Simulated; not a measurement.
# Fe4Sb4S4, a composed functional: a self-consistent calculation at fixed positions

Program: an electronic-structure code (development build), plane waves with its own PAW datasets. The cell is a slab in vacuum. It was generated, and needn't be a real material.

## Input

Lengths are in Å, energies in eV and positions fractional. Keys for the starting density, mixing and convergence are left out.

```yaml
crystal:
  lattice:
    - [6.043373, 0.0, 0.0]
    - [0.094934, -5.836919, 0.0]
    - [0.0, 0.0, 20.89070695]
  atoms:
    - { symbol: Fe, position: [0.355386, 0.994292, 0.42030661] }
    - { symbol: Fe, position: [0.484858, 0.496003, 0.57970242] }
    - { symbol: Fe, position: [0.985444, 0.985103, 0.58189159] }
    - { symbol: Fe, position: [0.869646, 0.494154, 0.41777117] }
    - { symbol: Sb, position: [0.358469, 0.145455, 0.53767004] }
    - { symbol: Sb, position: [0.493472, 0.623589, 0.46154964] }
    - { symbol: Sb, position: [0.993165, 0.848761, 0.46257202] }
    - { symbol: Sb, position: [0.884204, 0.361718, 0.54496454] }
    - { symbol: S, position: [0.699136, 0.131381, 0.4076278] }
    - { symbol: S, position: [0.133593, 0.622552, 0.59312052] }
    - { symbol: S, position: [0.649438, 0.851977, 0.59114387] }
    - { symbol: S, position: [0.210473, 0.338124, 0.40687948] }
kpoints:
  mp_grid: { grid: [3, 3, 1], shift: [0.0, 0.5, 0.0] }
magnetization:
  spin_polarized: false
scf:
  occupations: { method: fermi_dirac }
  lower_state_search: "off"
hamiltonian:
  pseudopotentials: { kind: paw }
  xc: { exchange: r2scan, correlation: pbesol }
efield:
  axis: 3
  dipole_correction: true
  amplitude: 0.274
basis:
  ecutwfc: 500
```

## Result

- Free energy: -47623.2204 eV per cell, -3968.6017 eV per atom (its zero depends on the PAW datasets)
- Energy extrapolated to zero smearing: -47622.9994 eV per cell
- Valence electrons: 148
- k-points at the start of the run: 5
- Spin: not polarised

Electrons near each atom are the smooth valence density's integral over a sphere (radii in Å: Fe 1.40, Sb 1.40, S 1.32). The spheres may overlap, only waves up to 11 Å⁻¹ are summed, and the values aren't ionic charges.

| Atom | Electrons |
|---|---|
| Fe 1 | 16.06 |
| Fe 2 | 15.98 |
| Fe 3 | 16.01 |
| Fe 4 | 15.86 |
| Sb 5 | 13.23 |
| Sb 6 | 13.20 |
| Sb 7 | 13.22 |
| Sb 8 | 13.28 |
| S 9 | 5.36 |
| S 10 | 5.52 |
| S 11 | 5.41 |
| S 12 | 5.45 |

Long-wave Fourier components of the smooth valence density, as the integral over the cell of the density times exp(-iG·r), in electrons:

| h k l | d, Å | Re | Im |
|---|---|---|---|
| 0 0 1 | 20.891 | -133 | 0.45 |
| 0 0 2 | 10.445 | 91.4 | -0.88 |
| 0 0 3 | 6.964 | -38.3 | 1.19 |
| 1 0 0 | 6.043 | 2.50 | -2.06 |
| 0 1 0 | 5.837 | -1.96 | 0.00 |
| 1 0 1 | 5.805 | -2.52 | 2.90 |
| 1 0 -1 | 5.805 | -1.53 | 1.27 |
| 0 1 1 | 5.622 | 2.57 | -0.55 |
| 0 1 -1 | 5.622 | 0.96 | 0.33 |
| 1 0 2 | 5.230 | 1.65 | -3.51 |
| 1 0 -2 | 5.230 | -0.07 | -0.76 |
| 0 0 4 | 5.223 | -11.1 | -1.24 |
| 0 1 2 | 5.095 | -5.21 | 1.14 |
| 0 1 -2 | 5.095 | 2.78 | -0.42 |

This state isn't known to be the ground state. Spin polarisation was switched off, and a magnetic state may lie much lower.
